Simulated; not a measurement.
# Li2O2Pr, BLYP +U: a self-consistent calculation at fixed positions

Program: an electronic-structure code (development build), plane waves with its own PAW datasets. The cell is a crystal's, with a point defect. It was generated, and needn't be a real material.

## Input

Lengths are in Å, energies in eV and positions fractional. Keys for the starting density, mixing and convergence are left out.

```yaml
crystal:
  lattice:
    - [0.030327, 4.541334, 0.010902]
    - [4.91228, -2.238067, 0.015721]
    - [-0.015455, -0.008555, -3.556726]
  atoms:
    - { symbol: Li, position: [0.591778, 0.334677, 0.488839] }
    - { symbol: Li, position: [0.330761, 0.657318, 0.507993] }
    - { symbol: O, position: [0.516358, 0.018993, 0.980869] }
    - { symbol: O, position: [0.857279, 0.722268, 0.530979] }
    - { symbol: Pr, position: [0.004559, 0.02635, 0.035003] }
  symmetry: { detect: false, time_reversal: true }
kpoints:
  mp_grid: { grid: [4, 4, 5], shift: [0.0, 0.0, 0.5] }
magnetization:
  spin_polarized: true
scf:
  occupations: { method: fermi_dirac }
  lower_state_search: "off"
hamiltonian:
  pseudopotentials: { kind: paw }
  xc: blyp
  hubbard:
    projectors: all-electron-ortho-atomic
    sites: [{ species: Pr, l: f, u_eff: 2.11 }]
basis:
  ecutwfc: 420
```

## Result

- Free energy: -8507.6526 eV per cell, -1701.5305 eV per atom (its zero depends on the PAW datasets)
- Energy extrapolated to zero smearing: -8507.6376 eV per cell
- Valence electrons: 31
- k-points at the start of the run: 42
- Spin: collinear
- Total spin moment of the cell: about 2.8 μB

Electrons near each atom are the smooth valence density's integral over a sphere (radii in Å: Li 1.40, O 0.95, Pr 1.40). The spheres may overlap, only waves up to 11 Å⁻¹ are summed, and the values aren't ionic charges. The spin moments are the program's own, from other spheres that don't overlap.

| Atom | Electrons | Spin moment, μB |
|---|---|---|
| Li 1 | 2.91 | 0.03 |
| Li 2 | 2.62 | 0.04 |
| O 3 | 5.65 | -0.02 |
| O 4 | 5.65 | 0.04 |
| Pr 5 | 10.59 | 1.93 |

Eigenvalues of the Hubbard occupation matrices (spin up; spin down):

- Pr 5 4f: 0.01 0.01 0.04 0.06 0.07 0.98 0.99; 0.00 0.01 0.01 0.01 0.02 0.02 0.04

Long-wave Fourier components of the smooth valence density, as its integral over the cell times exp(-iG·r), in electrons:

| h k l | d, Å | Re | Im |
|---|---|---|---|
| 0 1 0 | 4.927 | 11.1 | 3.23 |
| 1 0 0 | 4.145 | 3.19 | 3.74 |
| 1 -1 0 | 4.104 | 5.06 | -3.23 |
| 0 0 1 | 3.557 | 2.74 | 0.04 |
| 0 1 -1 | 2.896 | 13.5 | -4.89 |
| 0 1 1 | 2.872 | 11.1 | -6.41 |
| 1 0 -1 | 2.710 | 0.85 | -1.32 |
| 1 0 1 | 2.689 | -0.31 | -3.30 |
| 1 -1 -1 | 2.688 | -2.00 | 4.90 |
| 1 -1 1 | 2.687 | -0.87 | 2.79 |
| 1 1 0 | 2.678 | 0.09 | 2.88 |
| 1 -2 0 | 2.645 | -0.02 | -0.63 |
| 0 2 0 | 2.463 | 2.50 | -3.67 |
| 2 -1 0 | 2.271 | 13.2 | 1.46 |

This state isn't known to be the ground state. An open f shell has many self-consistent states, and a run often ends in a higher one.
